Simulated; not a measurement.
# Mg2LuSi2, r2SCAN: a self-consistent calculation at fixed positions

Program: an electronic-structure code (development build), plane waves with its own PAW datasets. The cell is a known structure type with other elements put in, then strained and with its atoms displaced. It was generated, and needn't be a real material.

## Input

Lengths are in Å, energies in eV and positions fractional. Keys for the starting density, mixing and convergence are left out.

```yaml
crystal:
  lattice:
    - [-0.006282, 3.915832, -0.003607]
    - [3.917812, -0.006282, -0.000303]
    - [1.956167, 1.959563, -5.202273]
  atoms:
    - { symbol: Mg, position: [0.773996, 0.223485, 0.520587] }
    - { symbol: Mg, position: [0.300075, 0.753279, 0.502837] }
    - { symbol: Lu, position: [0.968497, 0.01177, 0.004063] }
    - { symbol: Si, position: [0.401351, 0.360122, 0.24457] }
    - { symbol: Si, position: [0.654637, 0.665454, 0.755763] }
kpoints:
  mp_grid: { grid: [5, 5, 4], shift: [0.0, 0.0, 0.0] }
magnetization:
  spin_polarized: false
scf:
  occupations: { method: fermi_dirac }
  lower_state_search: "off"
hamiltonian:
  pseudopotentials: { kind: paw }
  xc: r2scan
basis:
  ecutwfc: 500
```

## Result

- Free energy: -19873.3143 eV per cell, -3974.6629 eV per atom (its zero depends on the PAW datasets)
- Energy extrapolated to zero smearing: -19873.2830 eV per cell
- Valence electrons: 53
- k-points at the start of the run: 51
- Spin: not polarised

Electrons near each atom are the smooth valence density's integral over a sphere (radii in Å: Mg 1.40, Lu 1.40, Si 1.40). The spheres may overlap, only waves up to 11 Å⁻¹ are summed, and the values aren't ionic charges.

| Atom | Electrons |
|---|---|
| Mg 1 | 9.82 |
| Mg 2 | 9.77 |
| Lu 3 | 22.92 |
| Si 4 | 3.71 |
| Si 5 | 3.83 |

Long-wave Fourier components of the smooth valence density, as its integral over the cell times exp(-iG·r), in electrons:

| h k l | d, Å | Re | Im |
|---|---|---|---|
| 0 0 1 | 5.200 | 4.41 | 0.73 |
| 1 0 1 | 3.667 | 16.6 | 3.66 |
| 0 1 1 | 3.667 | 15.3 | -1.65 |
| 0 1 0 | 3.666 | 18.5 | -1.13 |
| 1 0 0 | 3.663 | 15.0 | 4.53 |
| 1 -1 0 | 2.774 | 4.34 | 8.41 |
| 1 1 1 | 2.765 | 4.59 | 4.35 |
| 0 0 2 | 2.600 | 27.2 | -2.75 |
| 1 0 2 | 2.598 | 16.8 | 1.98 |
| 0 1 2 | 2.596 | 16.0 | -2.01 |
| 0 1 -1 | 2.596 | 14.9 | -1.17 |
| 1 0 -1 | 2.593 | 18.1 | 3.02 |
| 1 -1 1 | 2.449 | 26.3 | -1.09 |
| 1 -1 -1 | 2.446 | 27.0 | 1.35 |

This state isn't known to be the ground state.
